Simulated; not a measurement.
# P8Mg2Na4Si2, a composed functional: a self-consistent calculation at fixed positions

Program: an electronic-structure code (development build), plane waves with its own PAW datasets. The cell is a known structure type with other elements put in, then strained and with its atoms displaced. It was generated, and needn't be a real material.

## Input

Lengths are in Å, energies in eV and positions fractional. Keys for the starting density, mixing and convergence are left out.

```yaml
crystal:
  lattice:
    - [7.849605, -0.067819, -0.062881]
    - [-0.053018, 6.175208, 0.017822]
    - [-0.044073, 0.017068, 6.010889]
  atoms:
    - { symbol: P, position: [0.690115, 0.597879, 0.443502] }
    - { symbol: P, position: [0.203026, 0.397329, 0.92942] }
    - { symbol: P, position: [0.268326, 0.673303, 0.298331] }
    - { symbol: P, position: [0.764149, 0.274208, 0.823524] }
    - { symbol: Mg, position: [0.004653, 0.194792, 0.008968] }
    - { symbol: Mg, position: [0.492, 0.804019, 0.493759] }
    - { symbol: P, position: [0.937659, 0.210434, 0.362364] }
    - { symbol: P, position: [0.444489, 0.794771, 0.870413] }
    - { symbol: P, position: [0.576428, 0.144026, 0.419456] }
    - { symbol: P, position: [0.05301, 0.848252, 0.91494] }
    - { symbol: Na, position: [0.504191, 0.184411, 0.988631] }
    - { symbol: Na, position: [0.981984, 0.81814, 0.48544] }
    - { symbol: Na, position: [0.766529, 0.670317, 0.002226] }
    - { symbol: Na, position: [0.254113, 0.321369, 0.476795] }
    - { symbol: Si, position: [0.257995, 0.69692, 0.000584] }
    - { symbol: Si, position: [0.725981, 0.330699, 0.509828] }
kpoints:
  mp_grid: { grid: [3, 3, 3], shift: [0.5, 0.5, 0.0] }
magnetization:
  spin_polarized: false
scf:
  occupations: { method: fermi_dirac }
  lower_state_search: "off"
hamiltonian:
  pseudopotentials: { kind: paw }
  xc:
    exchange: { pbe: { weight: 1.0, kappa: 0.986, mu: 0.2314 } }
    correlation: { pbe: { weight: 1.0, beta: 0.0386 } }
basis:
  ecutwfc: 420
```

## Result

- Free energy: -17190.0926 eV per cell, -1074.3808 eV per atom (its zero depends on the PAW datasets)
- Energy extrapolated to zero smearing: -17189.9039 eV per cell
- Valence electrons: 104
- k-points at the start of the run: 14
- Spin: not polarised

Electrons near each atom are the smooth valence density's integral over a sphere (radii in Å: P 1.39, Mg 1.40, Na 1.40, Si 1.40). The spheres may overlap, only waves up to 11 Å⁻¹ are summed, and the values aren't ionic charges.

| Atom | Electrons |
|---|---|
| P 1 | 5.26 |
| P 2 | 4.93 |
| P 3 | 5.07 |
| P 4 | 4.90 |
| Mg 5 | 10.08 |
| Mg 6 | 9.97 |
| P 7 | 4.74 |
| P 8 | 5.07 |
| P 9 | 5.14 |
| P 10 | 4.87 |
| Na 11 | 8.61 |
| Na 12 | 8.49 |
| Na 13 | 8.44 |
| Na 14 | 8.48 |
| Si 15 | 5.95 |
| Si 16 | 6.04 |

Long-wave Fourier components of the smooth valence density, as its integral over the cell times exp(-iG·r), in electrons:

| h k l | d, Å | Re | Im |
|---|---|---|---|
| 1 0 0 | 7.848 | -0.33 | 1.06 |
| 0 1 0 | 6.174 | 0.73 | -0.37 |
| 0 0 1 | 6.010 | 0.68 | -2.03 |
| 1 -1 0 | 4.894 | 2.68 | 4.84 |
| 1 1 0 | 4.813 | -2.05 | -3.04 |
| 1 0 -1 | 4.807 | 8.06 | 3.89 |
| 1 0 1 | 4.737 | 4.50 | 0.95 |
| 0 1 1 | 4.319 | 0.42 | -8.00 |
| 0 1 -1 | 4.295 | 0.23 | -10.0 |
| 2 0 0 | 3.924 | 10.1 | 0.36 |
| 1 -1 -1 | 3.821 | -4.00 | -2.11 |
| 1 -1 1 | 3.769 | 0.57 | -5.54 |
| 1 1 -1 | 3.766 | -0.78 | -3.26 |
| 1 1 1 | 3.748 | 0.56 | -2.95 |

This state isn't known to be the ground state.
